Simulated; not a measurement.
# Sr2O3Ti, PBE0: a self-consistent calculation at fixed positions

Program: an electronic-structure code (development build), plane waves with its own PAW datasets. The cell is a known structure type with other elements put in, at an estimated volume. It was generated, and needn't be a real material.

## Input

Lengths are in Å, energies in eV and positions fractional. Keys for the starting density, mixing and convergence are left out.

```yaml
crystal:
  lattice:
    - [2.49614, 2.557404, 0.0]
    - [2.49614, -2.557404, 0.0]
    - [1.579717, 0.0, -11.169572]
  atoms:
    - { symbol: Sr, position: [0.433, 0.433, 0.728] }
    - { symbol: Sr, position: [0.567, 0.567, 0.272] }
    - { symbol: O, position: [0.0, 0.0, 0.657] }
    - { symbol: O, position: [0.0, 0.0, 0.343] }
    - { symbol: Ti, position: [0.0, 0.0, 0.5], spin: 1.0 }
    - { symbol: O, position: [0.5, 0.5, 0.5] }
kpoints:
  mp_grid: { grid: [5, 5, 2], shift: [0, 0, 0] }
magnetization:
  spin_polarized: true
scf:
  occupations: { method: fermi_dirac, width: 0.1489 }
hamiltonian:
  pseudopotentials: { kind: paw }
  xc: pbe0
basis:
  ecutwfc: 420
```

## Result

- Free energy: -11300.7684 eV per cell, -1883.4614 eV per atom (its zero depends on the PAW datasets)
- Energy extrapolated to zero smearing: -11300.7459 eV per cell
- Valence electrons: 50
- k-points at the start of the run: 18
- Spin: collinear
- Total spin moment of the cell: about 1.1 μB

Electrons near each atom are the smooth valence density's integral over a sphere (radii in Å: Sr 1.40, O 0.95, Ti 1.40). The spheres may overlap, only waves up to 11 Å⁻¹ are summed, and the values aren't ionic charges. The spin moments are the program's own, from other spheres that don't overlap.

| Atom | Electrons | Spin moment, μB |
|---|---|---|
| Sr 1 | 8.04 | 0.00 |
| Sr 2 | 8.04 | 0.00 |
| O 3 | 5.79 | -0.02 |
| O 4 | 5.79 | -0.02 |
| Ti 5 | 11.72 | 0.61 |
| O 6 | 5.60 | 0.02 |

Long-wave Fourier components of the smooth valence density, as its integral over the cell times exp(-iG·r), in electrons:

| h k l | d, Å | Re | Im |
|---|---|---|---|
| 0 0 1 | 11.170 | -26.4 | 0.00 |
| 0 0 2 | 5.585 | -2.98 | 0.00 |
| 0 0 3 | 3.723 | 1.65 | 0.00 |
| 0 1 0 | 3.554 | 3.10 | 0.00 |
| 1 0 0 | 3.554 | 3.10 | 0.00 |
| 0 1 1 | 3.490 | -2.71 | 0.00 |
| 1 0 1 | 3.490 | -2.71 | 0.00 |
| 0 1 -1 | 3.293 | -11.0 | 0.00 |
| 1 0 -1 | 3.293 | -11.0 | 0.00 |
| 0 1 2 | 3.146 | 6.46 | 0.00 |
| 1 0 2 | 3.146 | 6.46 | 0.00 |
| 0 1 -2 | 2.871 | 7.78 | 0.00 |
| 1 0 -2 | 2.871 | 7.78 | 0.00 |
| 0 0 4 | 2.792 | 12.4 | 0.00 |

This state isn't known to be the ground state. A hybrid can settle in a wrong state on a partly filled d or f shell, so these values are doubtful.
